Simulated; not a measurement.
# LaPt3, PBE with spin-orbit coupling: a self-consistent calculation at fixed positions

Program: an electronic-structure code (development build), plane waves with its own PAW datasets. The cell is a known structure type with other elements put in, then strained and with its atoms displaced. It was generated, and needn't be a real material.

## Input

Lengths are in Å, energies in eV and positions fractional. Keys for the starting density, mixing and convergence are left out.

```yaml
crystal:
  lattice:
    - [4.175815, 0.150407, 0.01343]
    - [0.150407, 4.275431, -0.00436]
    - [0.01343, -0.00436, 4.253911]
  atoms:
    - { symbol: La, position: [0.02134, 0.999953, 0.991218] }
    - { symbol: Pt, position: [0.042115, 0.504476, 0.516686] }
    - { symbol: Pt, position: [0.452809, 0.024761, 0.45457] }
    - { symbol: Pt, position: [0.474529, 0.491821, 0.950592] }
kpoints:
  mp_grid: { grid: [4, 4, 4], shift: [0.5, 0.0, 0.5] }
magnetization:
  noncollinear: true
  spin_orbit: true
scf:
  occupations: { method: fermi_dirac }
hamiltonian:
  pseudopotentials: { kind: paw_fr }
  xc: pbe
basis:
  ecutwfc: 420
```

## Result

- Free energy: -43930.5420 eV per cell, -10982.6355 eV per atom (its zero depends on the PAW datasets)
- Energy extrapolated to zero smearing: -43930.5049 eV per cell
- Valence electrons: 65
- k-points at the start of the run: 32
- Spin: spinor wavefunctions, with every site's spin moment under 0.01 μB

Electrons near each atom are the smooth valence density's integral over a sphere (radii in Å: La 1.40, Pt 1.40). The spheres may overlap, only waves up to 11 Å⁻¹ are summed, and the values aren't ionic charges.

| Atom | Electrons |
|---|---|
| La 1 | 8.52 |
| Pt 2 | 17.03 |
| Pt 3 | 17.02 |
| Pt 4 | 17.00 |

Long-wave Fourier components of the smooth valence density, as its integral over the cell times exp(-iG·r), in electrons:

| h k l | d, Å | Re | Im |
|---|---|---|---|
| 0 1 0 | 4.267 | -7.55 | -2.47 |
| 0 0 1 | 4.254 | -7.44 | 2.13 |
| 1 0 0 | 4.168 | -7.15 | -10.6 |
| 1 1 0 | 3.094 | -6.58 | 3.39 |
| 0 1 -1 | 3.016 | -5.46 | 8.09 |
| 0 1 1 | 3.009 | -6.14 | -6.49 |
| 1 0 1 | 2.987 | -6.71 | 4.63 |
| 1 0 -1 | 2.967 | -6.59 | 2.64 |
| 1 -1 0 | 2.881 | -5.45 | -1.52 |
| 1 1 1 | 2.506 | 26.8 | 4.48 |
| 1 1 -1 | 2.498 | 29.0 | -4.30 |
| 1 -1 1 | 2.392 | 24.2 | 6.07 |
| 1 -1 -1 | 2.379 | 27.0 | -1.80 |
| 0 2 0 | 2.134 | 22.7 | -1.87 |

This state isn't known to be the ground state.
